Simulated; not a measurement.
# Cl4Ru, PBE: a self-consistent calculation at fixed positions

Program: an electronic-structure code (development build), plane waves with its own PAW datasets. The cell is a known structure type with other elements put in, then strained and with its atoms displaced. It was generated, and needn't be a real material.

## Input

Lengths are in Å, energies in eV and positions fractional. Keys for the starting density, mixing and convergence are left out.

```yaml
crystal:
  lattice:
    - [3.905588, 4.09983, 0.002352]
    - [3.911581, -4.105537, 0.005209]
    - [-0.003395, 0.001221, -3.502646]
  atoms:
    - { symbol: Cl, position: [0.175993, 0.831796, 0.473453] }
    - { symbol: Cl, position: [0.821173, 0.212014, 0.497918] }
    - { symbol: Ru, position: [0.017624, 0.007406, 0.001006] }
    - { symbol: Cl, position: [0.290287, 0.26939, 0.981765] }
    - { symbol: Cl, position: [0.74273, 0.711657, 0.002454] }
kpoints:
  mp_grid: { grid: [3, 3, 5], shift: [0.5, 0.0, 0.5] }
magnetization:
  spin_polarized: false
scf:
  occupations: { method: fermi_dirac }
  lower_state_search: "off"
hamiltonian:
  pseudopotentials: { kind: paw }
  xc: pbe
basis:
  ecutwfc: 420
```

## Result

- Free energy: -10198.1949 eV per cell, -2039.6390 eV per atom (its zero depends on the PAW datasets)
- Energy extrapolated to zero smearing: -10198.0921 eV per cell
- Valence electrons: 44
- k-points at the start of the run: 23
- Spin: not polarised

Electrons near each atom are the smooth valence density's integral over a sphere (radii in Å: Cl 1.28, Ru 1.40). The spheres may overlap, only waves up to 11 Å⁻¹ are summed, and the values aren't ionic charges.

| Atom | Electrons |
|---|---|
| Cl 1 | 6.43 |
| Cl 2 | 6.23 |
| Ru 3 | 15.70 |
| Cl 4 | 6.33 |
| Cl 5 | 6.22 |

Long-wave Fourier components of the smooth valence density, as the integral over the cell of the density times exp(-iG·r), in electrons:

| h k l | d, Å | Re | Im |
|---|---|---|---|
| 0 1 0 | 5.664 | 15.6 | -1.31 |
| 1 0 0 | 5.656 | 16.8 | -1.22 |
| 1 -1 0 | 4.103 | 14.9 | -3.23 |
| 1 1 0 | 3.909 | 11.6 | -2.62 |
| 0 0 1 | 3.503 | 10.7 | -0.42 |
| 0 1 -1 | 2.982 | 4.92 | 0.30 |
| 1 0 -1 | 2.979 | 5.51 | -0.57 |
| 1 0 1 | 2.977 | 5.40 | -1.44 |
| 0 1 1 | 2.977 | 6.69 | -0.48 |
| 0 2 0 | 2.832 | -1.30 | -0.32 |
| 2 0 0 | 2.828 | -0.94 | -0.84 |
| 1 -1 1 | 2.665 | 17.6 | -0.45 |
| 1 -1 -1 | 2.663 | 18.3 | -1.50 |
| 1 1 -1 | 2.611 | -2.29 | 0.43 |

This state isn't known to be the ground state.
